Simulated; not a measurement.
# Ni4Ce2, r2SCAN: a self-consistent calculation at fixed positions

Program: an electronic-structure code (development build), plane waves with its own PAW datasets. The cell is a known structure type with other elements put in, at an estimated volume. It was generated, and needn't be a real material.

## Input

Lengths are in Å, energies in eV and positions fractional. Keys for the starting density, mixing and convergence are left out.

```yaml
crystal:
  lattice:
    - [-2.136219, 3.417058, 3.621358]
    - [4.272439, 0.0, 0.0]
    - [2.136219, 3.417058, -3.621358]
  atoms:
    - { symbol: Ni, position: [0.214, 0.162, 0.89] }
    - { symbol: Ni, position: [0.61, 0.162, 0.286] }
    - { symbol: Ni, position: [0.786, 0.838, 0.11] }
    - { symbol: Ni, position: [0.39, 0.838, 0.714] }
    - { symbol: Ce, position: [0.796, 0.546, 0.704] }
    - { symbol: Ce, position: [0.204, 0.454, 0.296] }
kpoints:
  mp_grid: { grid: [4, 5, 4], shift: [0.0, 0.5, 0.0] }
magnetization:
  spin_polarized: false
scf:
  occupations: { method: fermi_dirac, width: 0.051 }
  lower_state_search: standard
hamiltonian:
  pseudopotentials: { kind: paw }
  xc: r2scan
basis:
  ecutwfc: 500
```

## Result

- Free energy: -36561.7261 eV per cell, -6093.6210 eV per atom (its zero depends on the PAW datasets)
- Energy extrapolated to zero smearing: -36561.6788 eV per cell
- Valence electrons: 96
- k-points at the start of the run: 27
- Spin: not polarised

Electrons near each atom are the smooth valence density's integral over a sphere (radii in Å: Ni 1.38, Ce 1.40). The spheres may overlap, only waves up to 11 Å⁻¹ are summed, and the values aren't ionic charges.

| Atom | Electrons |
|---|---|
| Ni 1 | 17.75 |
| Ni 2 | 17.75 |
| Ni 3 | 17.75 |
| Ni 4 | 17.75 |
| Ce 5 | 9.35 |
| Ce 6 | 9.35 |

Long-wave Fourier components of the smooth valence density, as the integral over the cell of the density times exp(-iG·r), in electrons:

| h k l | d, Å | Re | Im |
|---|---|---|---|
| 0 0 1 | 4.971 | 13.0 | 0.00 |
| 1 0 0 | 4.971 | -13.0 | 0.00 |
| 0 1 0 | 3.680 | 19.5 | 0.00 |
| 1 -1 -1 | 3.680 | 19.5 | 0.00 |
| 1 0 -1 | 3.621 | -16.4 | 0.00 |
| 1 0 1 | 3.417 | 35.0 | 0.00 |
| 0 1 -1 | 2.561 | 17.9 | 0.00 |
| 1 1 0 | 2.561 | -17.9 | 0.00 |
| 1 -1 -2 | 2.561 | 17.9 | 0.00 |
| 2 -1 -1 | 2.561 | -17.9 | 0.00 |
| 0 1 2 | 2.504 | 26.6 | 0.00 |
| 1 -1 1 | 2.504 | 26.6 | 0.00 |
| 1 1 1 | 2.504 | 26.6 | 0.00 |
| 2 -1 0 | 2.504 | 26.6 | 0.00 |

This state isn't known to be the ground state. Spin polarisation was switched off, and a magnetic state may lie much lower.
